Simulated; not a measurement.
# Na4Si2P4, a composed functional: a self-consistent calculation at fixed positions

Program: an electronic-structure code (development build), plane waves with its own PAW datasets. The cell is a known structure type with other elements put in, then strained and with its atoms displaced. It was generated, and needn't be a real material.

## Input

Lengths are in Å, energies in eV and positions fractional. Keys for the starting density, mixing and convergence are left out.

```yaml
crystal:
  lattice:
    - [-0.05168, 0.027502, 5.341685]
    - [6.223853, -3.238204, 2.595366]
    - [6.333408, 3.347771, -2.713198]
  atoms:
    - { symbol: Na, position: [0.293102, 0.022628, 0.649877] }
    - { symbol: Na, position: [0.605985, 0.96928, 0.288859] }
    - { symbol: Na, position: [0.185697, 0.663081, 0.043914] }
    - { symbol: Na, position: [0.876685, 0.312817, 0.986483] }
    - { symbol: Si, position: [0.267952, 0.503811, 0.490992] }
    - { symbol: Si, position: [0.739621, 0.471708, 0.511833] }
    - { symbol: P, position: [0.38286, 0.744749, 0.408721] }
    - { symbol: P, position: [0.664446, 0.262313, 0.581758] }
    - { symbol: P, position: [0.196102, 0.421583, 0.73232] }
    - { symbol: P, position: [0.84905, 0.540345, 0.266402] }
kpoints:
  mp_grid: { grid: [3, 2, 2], shift: [0, 0, 0] }
magnetization:
  spin_polarized: false
scf:
  occupations: { method: gaussian, width: 0.0268 }
hamiltonian:
  pseudopotentials: { kind: paw }
  xc:
    exchange: pbe
    correlation: pbe
    exx: { coeff: 0.209, omega: 0.1 }
basis:
  ecutwfc: 420
```

## Result

The hybrid ran on the mesh above. Its free energy and density were then corrected to a 4×3×3 mesh, by adding the change that a PBE run showed between the two meshes.

- Free energy: -10237.7224 eV per cell, -1023.7722 eV per atom (its zero depends on the PAW datasets)
- Valence electrons: 64
- k-points at the start of the run: 8
- Spin: not polarised

Electrons near each atom are the smooth valence density's integral over a sphere (radii in Å: Na 1.40, Si 1.40, P 1.39). The spheres may overlap, only waves up to 11 Å⁻¹ are summed, and the values aren't ionic charges.

| Atom | Electrons |
|---|---|
| Na 1 | 8.19 |
| Na 2 | 8.28 |
| Na 3 | 8.21 |
| Na 4 | 8.19 |
| Si 5 | 5.12 |
| Si 6 | 5.54 |
| P 7 | 5.31 |
| P 8 | 5.64 |
| P 9 | 5.03 |
| P 10 | 4.95 |

Long-wave Fourier components of the smooth valence density, as its integral over the cell times exp(-iG·r), in electrons:

| h k l | d, Å | Re | Im |
|---|---|---|---|
| 0 1 1 | 6.277 | 5.60 | 0.07 |
| 0 0 1 | 5.894 | -4.34 | -2.96 |
| 0 1 0 | 5.809 | -4.97 | -1.45 |
| 1 0 -1 | 4.949 | 3.62 | -2.30 |
| 1 1 0 | 4.881 | -1.40 | -5.33 |
| 1 0 0 | 4.176 | -1.13 | -4.00 |
| 1 1 -1 | 4.134 | 0.50 | -0.57 |
| 0 1 2 | 3.565 | -14.9 | -3.97 |
| 0 2 1 | 3.508 | -14.0 | -2.33 |
| 1 0 -2 | 3.494 | 18.4 | 0.34 |
| 1 -1 -1 | 3.483 | -16.3 | -0.06 |
| 1 1 1 | 3.471 | 11.7 | 5.70 |
| 1 2 0 | 3.412 | -18.1 | -3.61 |
| 1 -1 -2 | 3.325 | 2.22 | -0.46 |

This state isn't known to be the ground state.
